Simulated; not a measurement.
# Sn2Al2Sr3, PBE: a self-consistent calculation at fixed positions

Program: an electronic-structure code (development build), plane waves with its own PAW datasets. The cell is strained, with displaced atoms. It was generated, and needn't be a real material.

## Input

Lengths are in Å, energies in eV and positions fractional. Keys for the starting density, mixing and convergence are left out.

```yaml
crystal:
  lattice:
    - [-0.011156, 0.071599, 5.032526]
    - [4.614298, 0.030703, -0.010076]
    - [2.380786, 10.260547, -2.377964]
  atoms:
    - { symbol: Sn, position: [0.390885, 0.690404, 0.719936] }
    - { symbol: Sn, position: [0.608521, 0.422632, 0.263965] }
    - { symbol: Al, position: [0.455622, 0.086441, 0.864765] }
    - { symbol: Al, position: [0.555582, 0.957856, 0.135201] }
    - { symbol: Sr, position: [0.990714, 0.493369, 0.967821] }
    - { symbol: Sr, position: [0.181297, 0.77614, 0.364309] }
    - { symbol: Sr, position: [0.761204, 0.158846, 0.638212] }
kpoints:
  mp_grid: { grid: [4, 4, 2], shift: [0.5, 0.0, 0.0] }
magnetization:
  spin_polarized: false
scf:
  occupations: { method: fermi_dirac }
  lower_state_search: "off"
hamiltonian:
  pseudopotentials: { kind: paw }
  xc: pbe
basis:
  ecutwfc: 420
```

## Result

- Free energy: -23758.5534 eV per cell, -3394.0791 eV per atom (its zero depends on the PAW datasets)
- Energy extrapolated to zero smearing: -23758.5098 eV per cell
- Valence electrons: 64
- k-points at the start of the run: 16
- Spin: not polarised

Electrons near each atom are the smooth valence density's integral over a sphere (radii in Å: Sn 1.40, Al 1.40, Sr 1.40). The spheres may overlap, only waves up to 11 Å⁻¹ are summed, and the values aren't ionic charges.

| Atom | Electrons |
|---|---|
| Sn 1 | 12.38 |
| Sn 2 | 12.36 |
| Al 3 | 2.00 |
| Al 4 | 1.99 |
| Sr 5 | 7.98 |
| Sr 6 | 8.00 |
| Sr 7 | 8.05 |

Long-wave Fourier components of the smooth valence density, as its integral over the cell times exp(-iG·r), in electrons:

| h k l | d, Å | Re | Im |
|---|---|---|---|
| 0 0 1 | 10.277 | -3.09 | 1.77 |
| 0 0 2 | 5.139 | -17.9 | 0.66 |
| 1 0 0 | 4.919 | -10.1 | 1.16 |
| 1 0 -1 | 4.855 | 0.48 | 1.16 |
| 0 1 1 | 4.515 | -10.9 | 3.46 |
| 0 1 0 | 4.489 | -12.7 | 5.29 |
| 1 0 1 | 4.111 | 9.07 | 0.47 |
| 1 0 -2 | 4.002 | 11.9 | -6.27 |
| 0 1 2 | 3.851 | 0.33 | -9.02 |
| 0 1 -1 | 3.804 | -0.74 | -8.00 |
| 0 0 3 | 3.426 | 19.5 | 3.96 |
| 1 -1 -1 | 3.408 | 20.5 | 6.06 |
| 1 1 0 | 3.393 | 19.7 | -2.55 |
| 1 1 1 | 3.250 | -12.4 | -4.10 |

This state isn't known to be the ground state.
